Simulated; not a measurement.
# O6Ba2SbBi, r2SCAN: a self-consistent calculation at fixed positions

Program: an electronic-structure code (development build), plane waves with its own PAW datasets. The cell matches entry 1526056 of the Crystallography Open Database, at 1.005 times its volume per atom.

## Input

Lengths are in Å, energies in eV and positions fractional. Keys for the starting density, mixing and convergence are left out.

```yaml
crystal:
  lattice:
    - [6.051678, 0.0, 0.0]
    - [3.009544, 5.250279, 0.0]
    - [3.009544, 1.743803, 4.952232]
  atoms:
    - { symbol: O, position: [0.2319, 0.2984, 0.7271] }
    - { symbol: O, position: [0.7271, 0.2319, 0.2984] }
    - { symbol: O, position: [0.2984, 0.7271, 0.2319] }
    - { symbol: O, position: [0.7681, 0.7016, 0.2729] }
    - { symbol: O, position: [0.2729, 0.7681, 0.7016] }
    - { symbol: O, position: [0.7016, 0.2729, 0.7681] }
    - { symbol: Ba, position: [0.2566, 0.2566, 0.2566] }
    - { symbol: Ba, position: [0.7434, 0.7434, 0.7434] }
    - { symbol: Sb, position: [0.5, 0.5, 0.5] }
    - { symbol: Bi, position: [0.0, 0.0, 0.0] }
kpoints:
  mp_grid: { grid: [4, 4, 4], shift: [0.0, 0.0, 0.0] }
magnetization:
  spin_polarized: false
scf:
  occupations: { method: fermi_dirac }
  lower_state_search: "off"
hamiltonian:
  pseudopotentials: { kind: paw }
  xc: r2scan
basis:
  ecutwfc: 500
```

## Result

- Free energy: -34257.2405 eV per cell, -3425.7241 eV per atom (its zero depends on the PAW datasets)
- Energy extrapolated to zero smearing: -34257.2405 eV per cell
- Valence electrons: 86
- k-points at the start of the run: 14
- Spin: not polarised

Electrons near each atom are the smooth valence density's integral over a sphere (radii in Å: O 0.95, Ba 1.40, Sb 1.40, Bi 1.40). The spheres may overlap, only waves up to 11 Å⁻¹ are summed, and the values aren't ionic charges.

| Atom | Electrons |
|---|---|
| O 1 | 5.72 |
| O 2 | 5.72 |
| O 3 | 5.72 |
| O 4 | 5.72 |
| O 5 | 5.72 |
| O 6 | 5.72 |
| Ba 7 | 7.35 |
| Ba 8 | 7.35 |
| Sb 9 | 13.70 |
| Bi 10 | 12.75 |

Long-wave Fourier components of the smooth valence density, as its integral over the cell times exp(-iG·r), in electrons:

| h k l | d, Å | Re | Im |
|---|---|---|---|
| 0 1 0 | 4.952 | -4.59 | 0.00 |
| 0 0 1 | 4.952 | -4.59 | 0.00 |
| 1 0 0 | 4.952 | -4.59 | 0.00 |
| 1 1 1 | 4.934 | -0.35 | 0.00 |
| 0 1 1 | 4.285 | 20.6 | 0.00 |
| 1 0 1 | 4.285 | 20.6 | 0.00 |
| 1 1 0 | 4.285 | 20.6 | 0.00 |
| 1 -1 0 | 3.034 | 14.6 | 0.00 |
| 0 1 -1 | 3.034 | 14.6 | 0.00 |
| 1 0 -1 | 3.034 | 14.6 | 0.00 |
| 1 1 2 | 3.026 | 14.8 | 0.00 |
| 1 2 1 | 3.026 | 14.8 | 0.00 |
| 2 1 1 | 3.026 | 14.8 | 0.00 |
| 1 -1 1 | 2.587 | -0.69 | 0.00 |

This state isn't known to be the ground state.
